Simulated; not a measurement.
# MnCuSn2Sr2, a composed functional: a self-consistent calculation at fixed positions

Program: an electronic-structure code (development build), plane waves with its own PAW datasets. The cell is a crystal's, with a point defect. It was generated, and needn't be a real material.

## Input

Lengths are in Å, energies in eV and positions fractional. Keys for the starting density, mixing and convergence are left out.

```yaml
crystal:
  lattice:
    - [4.535279, -0.011207, -0.000605]
    - [-0.011207, 4.572593, -0.013477]
    - [-0.001006, -0.022398, 7.577191]
  atoms:
    - { symbol: Mn, position: [0.011354, 0.012506, 0.000715], spin: 4.5 }
    - { symbol: Cu, position: [0.494728, 0.495798, 0.995746], spin: 1.0 }
    - { symbol: Sn, position: [0.007988, 0.512302, 0.657499] }
    - { symbol: Sn, position: [0.491353, 0.003968, 0.331345] }
    - { symbol: Sr, position: [0.002378, 0.515509, 0.203316] }
    - { symbol: Sr, position: [0.510725, 0.999076, 0.789919] }
kpoints:
  mp_grid: { grid: [2, 2, 1], shift: [0, 0, 0] }
magnetization:
  spin_polarized: true
scf:
  occupations: { method: fermi_dirac }
hamiltonian:
  pseudopotentials: { kind: paw }
  xc:
    exchange: hjs_pbesol
    correlation: pbesol
    exx: { coeff: 0.247, omega: 0.198 }
basis:
  ecutwfc: 420
```

## Result

The hybrid ran on the mesh above. Its free energy and density were then corrected to a 4×4×3 mesh, by adding the change that a PBEsol run showed between the two meshes.

- Free energy: -29438.0827 eV per cell, -4906.3471 eV per atom (its zero depends on the PAW datasets)
- Valence electrons: 82
- k-points at the start of the run: 4
- Spin: collinear
- Total spin moment of the cell: about 4.0 μB

Electrons near each atom are the smooth valence density's integral over a sphere (radii in Å: Mn 1.40, Cu 1.40, Sn 1.40, Sr 1.40). The spheres may overlap, only waves up to 11 Å⁻¹ are summed, and the values aren't ionic charges. The spin moments are the program's own, from other spheres that don't overlap.

| Atom | Electrons | Spin moment, μB |
|---|---|---|
| Mn 1 | 14.04 | 4.33 |
| Cu 2 | 18.47 | 0.02 |
| Sn 3 | 12.11 | -0.26 |
| Sn 4 | 12.11 | -0.26 |
| Sr 5 | 8.23 | -0.02 |
| Sr 6 | 8.21 | -0.02 |

Long-wave Fourier components of the smooth valence density, as its integral over the cell times exp(-iG·r), in electrons:

| h k l | d, Å | Re | Im |
|---|---|---|---|
| 0 0 1 | 7.577 | 23.6 | 0.06 |
| 0 1 0 | 4.572 | -4.30 | -0.16 |
| 1 0 0 | 4.535 | -4.34 | -2.21 |
| 0 1 -1 | 3.925 | -3.76 | 4.37 |
| 0 1 1 | 3.905 | -4.41 | -7.30 |
| 1 0 -1 | 3.892 | -4.23 | -5.63 |
| 1 0 1 | 3.891 | -5.28 | 4.09 |
| 0 0 2 | 3.788 | 8.64 | -0.30 |
| 1 -1 0 | 3.228 | -1.25 | -0.78 |
| 1 1 0 | 3.212 | -1.28 | 0.99 |
| 1 -1 1 | 2.974 | 29.6 | 1.12 |
| 1 -1 -1 | 2.966 | 31.6 | 0.00 |
| 1 1 -1 | 2.962 | 31.3 | -1.49 |
| 1 1 1 | 2.953 | 29.5 | -0.26 |

This state isn't known to be the ground state.
